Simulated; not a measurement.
# Si2Mg4O8, PBE: a self-consistent calculation at fixed positions

Program: an electronic-structure code (development build), plane waves with its own PAW datasets. The cell is a slab in vacuum. It was generated, and needn't be a real material.

## Input

Lengths are in Å, energies in eV and positions fractional. Keys for the starting density, mixing and convergence are left out.

```yaml
crystal:
  lattice:
    - [5.978657, 0.0, 0.0]
    - [2.233265, -4.363965, 0.0]
    - [0.0, 0.0, 14.793398]
  atoms:
    - { symbol: Si, position: [0.990205, 0.116551, 0.041139] }
    - { symbol: Si, position: [0.957799, 0.609461, 0.201248] }
    - { symbol: Mg, position: [0.243425, 0.50962, 0.033795] }
    - { symbol: Mg, position: [0.220699, 0.977264, 0.199312] }
    - { symbol: Mg, position: [0.738746, 0.747967, 0.036543] }
    - { symbol: Mg, position: [0.720794, 0.231506, 0.201982] }
    - { symbol: O, position: [0.976821, 0.36589, 0.120388] }
    - { symbol: O, position: [0.944564, 0.850983, 0.28178] }
    - { symbol: O, position: [0.981459, 0.860759, 0.121824] }
    - { symbol: O, position: [0.954163, 0.344073, 0.280388] }
    - { symbol: O, position: [0.650133, 0.295328, 0.039652] }
    - { symbol: O, position: [0.632407, 0.778129, 0.203778] }
    - { symbol: O, position: [0.323624, 0.946566, 0.039537] }
    - { symbol: O, position: [0.292304, 0.435571, 0.19945] }
kpoints:
  mp_grid: { grid: [4, 4, 1], shift: [0.5, 0.0, 0.0] }
magnetization:
  spin_polarized: false
scf:
  occupations: { method: fermi_dirac }
  lower_state_search: "off"
hamiltonian:
  pseudopotentials: { kind: paw }
  xc: pbe
basis:
  ecutwfc: 420
```

## Result

- Free energy: -13509.2309 eV per cell, -964.9451 eV per atom (its zero depends on the PAW datasets)
- Energy extrapolated to zero smearing: -13509.1188 eV per cell
- Valence electrons: 96
- k-points at the start of the run: 8
- Spin: not polarised

Electrons near each atom are the smooth valence density's integral over a sphere (radii in Å: Si 1.40, Mg 1.40, O 0.95). The spheres may overlap, only waves up to 11 Å⁻¹ are summed, and the values aren't ionic charges.

| Atom | Electrons |
|---|---|
| Si 1 | 5.73 |
| Si 2 | 7.73 |
| Mg 3 | 9.01 |
| Mg 4 | 9.26 |
| Mg 5 | 9.05 |
| Mg 6 | 9.32 |
| O 7 | 6.07 |
| O 8 | 5.67 |
| O 9 | 6.01 |
| O 10 | 5.65 |
| O 11 | 5.68 |
| O 12 | 5.71 |
| O 13 | 5.69 |
| O 14 | 5.69 |

Long-wave Fourier components of the smooth valence density, as its integral over the cell times exp(-iG·r), in electrons:

| h k l | d, Å | Re | Im |
|---|---|---|---|
| 0 0 1 | 14.793 | 50.9 | -61.7 |
| 0 0 2 | 7.397 | -7.66 | -40.9 |
| 1 0 0 | 5.322 | 15.3 | 4.00 |
| 1 0 1 | 5.008 | 5.37 | -14.5 |
| 1 0 -1 | 5.008 | -2.41 | 13.6 |
| 0 0 3 | 4.931 | -2.05 | -0.52 |
| 1 1 0 | 4.537 | 1.22 | 0.69 |
| 0 1 0 | 4.364 | 0.35 | 1.31 |
| 1 1 1 | 4.338 | -2.31 | -0.65 |
| 1 1 -1 | 4.338 | 0.58 | 4.58 |
| 1 0 2 | 4.320 | -10.1 | -6.13 |
| 1 0 -2 | 4.320 | -8.80 | -0.16 |
| 0 1 1 | 4.186 | -3.87 | 0.17 |
| 0 1 -1 | 4.186 | -0.57 | 5.88 |

This state isn't known to be the ground state.
